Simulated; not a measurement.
# Ti2Na2Te2, PBE +U with spin-orbit coupling: a self-consistent calculation at fixed positions

Program: an electronic-structure code (development build), plane waves with its own PAW datasets. The cell is a known structure type with other elements put in, at an estimated volume. It was generated, and needn't be a real material.

## Input

Lengths are in Å, energies in eV and positions fractional. Keys for the starting density, mixing and convergence are left out.

```yaml
crystal:
  lattice:
    - [4.379949, 0.0, 0.0]
    - [0.0, 4.379949, 0.0]
    - [0.0, 0.0, 7.109917]
  atoms:
    - { symbol: Ti, position: [0.75, 0.25, 0.5], spin: 1, spin_axis: [-0.37676, -0.35389, 0.85604] }
    - { symbol: Ti, position: [0.25, 0.75, 0.5], spin: 1, spin_axis: [-0.30422, -0.9238, -0.23247] }
    - { symbol: Na, position: [0.25, 0.25, 0.166] }
    - { symbol: Na, position: [0.75, 0.75, 0.834] }
    - { symbol: Te, position: [0.25, 0.25, 0.723] }
    - { symbol: Te, position: [0.75, 0.75, 0.277] }
kpoints:
  mp_grid: { grid: [4, 4, 3], shift: [0.0, 0.0, 0.5] }
magnetization:
  noncollinear: true
  spin_orbit: true
scf:
  occupations: { method: fermi_dirac }
hamiltonian:
  pseudopotentials: { kind: paw_fr }
  xc: pbe
  hubbard:
    projectors: all-electron-ortho-atomic
    sites: [{ species: Ti, l: d, u_eff: 2.58 }]
basis:
  ecutwfc: 420
```

## Result

- Free energy: -21935.8223 eV per cell, -3655.9704 eV per atom (its zero depends on the PAW datasets)
- Energy extrapolated to zero smearing: -21935.7808 eV per cell
- Valence electrons: 74
- k-points at the start of the run: 48
- Spin: spinor wavefunctions
- Total spin moment of the cell: about (0.0, 0.0, 0.0) μB

Electrons near each atom are the smooth valence density's integral over a sphere (radii in Å: Ti 1.40, Na 1.40, Te 1.40). The spheres may overlap, only waves up to 11 Å⁻¹ are summed, and the values aren't ionic charges. The spin moments are the program's own, under a smooth weight round each atom that overlaps its neighbours', so an atom can show some of a neighbour's spin and they needn't add up to the total.

| Atom | Electrons | Spin moment (x, y, z), μB |
|---|---|---|
| Ti 1 | 11.03 | -1.10, 0.34, -0.34 |
| Ti 2 | 11.03 | 1.10, -0.34, 0.34 |
| Na 3 | 8.34 | 0.00, 0.00, 0.00 |
| Na 4 | 8.34 | 0.00, 0.00, 0.00 |
| Te 5 | 14.39 | 0.00, 0.00, 0.00 |
| Te 6 | 14.39 | 0.00, 0.00, 0.00 |

Eigenvalues of the Hubbard occupation matrices (spin and orbital together):

- Ti 1 3d: 0.07 0.14 0.17 0.18 0.18 0.20 0.27 0.28 0.81 0.89
- Ti 2 3d: 0.07 0.14 0.17 0.18 0.18 0.20 0.27 0.28 0.81 0.89

Long-wave Fourier components of the smooth valence density, as its integral over the cell times exp(-iG·r), in electrons:

| h k l | d, Å | Re | Im |
|---|---|---|---|
| 0 0 1 | 7.110 | -18.1 | 0.00 |
| 0 1 1 | 3.729 | 9.47 | 0.00 |
| 0 1 -1 | 3.729 | -9.47 | 0.00 |
| 1 0 1 | 3.729 | 9.47 | 0.00 |
| 1 0 -1 | 3.729 | -9.47 | 0.00 |
| 0 0 2 | 3.555 | -10.8 | 0.00 |
| 1 1 0 | 3.097 | -17.8 | 0.00 |
| 1 -1 0 | 3.097 | 17.8 | 0.00 |
| 1 1 1 | 2.839 | -17.6 | 0.00 |
| 1 1 -1 | 2.839 | -17.6 | 0.00 |
| 1 -1 1 | 2.839 | 17.6 | 0.00 |
| 1 -1 -1 | 2.839 | 17.6 | 0.00 |
| 0 1 2 | 2.760 | -16.9 | 0.00 |
| 0 1 -2 | 2.760 | 16.9 | 0.00 |

This state isn't known to be the ground state.
